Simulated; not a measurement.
# Ru2Zn6, r2SCAN: a self-consistent calculation at fixed positions

Program: an electronic-structure code (development build), plane waves with its own PAW datasets. The cell is strained, with displaced atoms. It was generated, and needn't be a real material.

## Input

Lengths are in Å, energies in eV and positions fractional. Keys for the starting density, mixing and convergence are left out.

```yaml
crystal:
  lattice:
    - [0.002712, 3.830778, 0.042985]
    - [3.864544, 0.002712, -0.136079]
    - [2.214363, 1.828066, -8.17187]
  atoms:
    - { symbol: Ru, position: [0.130665, 0.123049, 0.761457] }
    - { symbol: Ru, position: [0.900777, 0.852295, 0.244857] }
    - { symbol: Zn, position: [0.480724, 0.999652, 0.009308] }
    - { symbol: Zn, position: [0.023637, 0.507368, 0.005953] }
    - { symbol: Zn, position: [0.743342, 0.250174, 0.504736] }
    - { symbol: Zn, position: [0.253628, 0.757637, 0.495667] }
    - { symbol: Zn, position: [0.608796, 0.613213, 0.752615] }
    - { symbol: Zn, position: [0.392306, 0.369751, 0.253887] }
kpoints:
  mp_grid: { grid: [5, 5, 3], shift: [0.5, 0.0, 0.0] }
magnetization:
  spin_polarized: false
scf:
  occupations: { method: gaussian, width: 0.2569 }
  lower_state_search: "off"
hamiltonian:
  pseudopotentials: { kind: paw }
  xc: r2scan
basis:
  ecutwfc: 500
```

## Result

- Free energy: -31735.9486 eV per cell, -3966.9936 eV per atom (its zero depends on the PAW datasets)
- Energy extrapolated to zero smearing: -31735.8737 eV per cell
- Valence electrons: 104
- k-points at the start of the run: 38
- Spin: not polarised

Electrons near each atom are the smooth valence density's integral over a sphere (radii in Å: Ru 1.40, Zn 1.40). The spheres may overlap, only waves up to 11 Å⁻¹ are summed, and the values aren't ionic charges.

| Atom | Electrons |
|---|---|
| Ru 1 | 15.00 |
| Ru 2 | 15.06 |
| Zn 3 | 11.43 |
| Zn 4 | 11.41 |
| Zn 5 | 11.34 |
| Zn 6 | 11.34 |
| Zn 7 | 11.35 |
| Zn 8 | 11.40 |

Long-wave Fourier components of the smooth valence density, as the integral over the cell of the density times exp(-iG·r), in electrons:

| h k l | d, Å | Re | Im |
|---|---|---|---|
| 0 0 1 | 8.109 | 1.41 | -1.08 |
| 0 0 2 | 4.054 | -4.69 | -0.16 |
| 0 1 1 | 3.813 | 5.36 | 0.89 |
| 1 0 0 | 3.746 | 1.96 | -4.21 |
| 1 0 1 | 3.709 | 4.14 | -3.97 |
| 0 1 0 | 3.695 | 2.01 | 0.90 |
| 0 1 2 | 3.249 | 0.25 | -0.24 |
| 1 0 -1 | 3.159 | -0.43 | -1.31 |
| 1 0 2 | 3.093 | 0.31 | -0.67 |
| 0 1 -1 | 3.041 | -3.05 | 0.12 |
| 1 1 1 | 2.721 | 1.57 | 1.32 |
| 1 -1 0 | 2.715 | 1.10 | -4.66 |
| 0 0 3 | 2.703 | -2.68 | -2.07 |
| 1 -1 -1 | 2.626 | 4.34 | -0.83 |

This state isn't known to be the ground state.
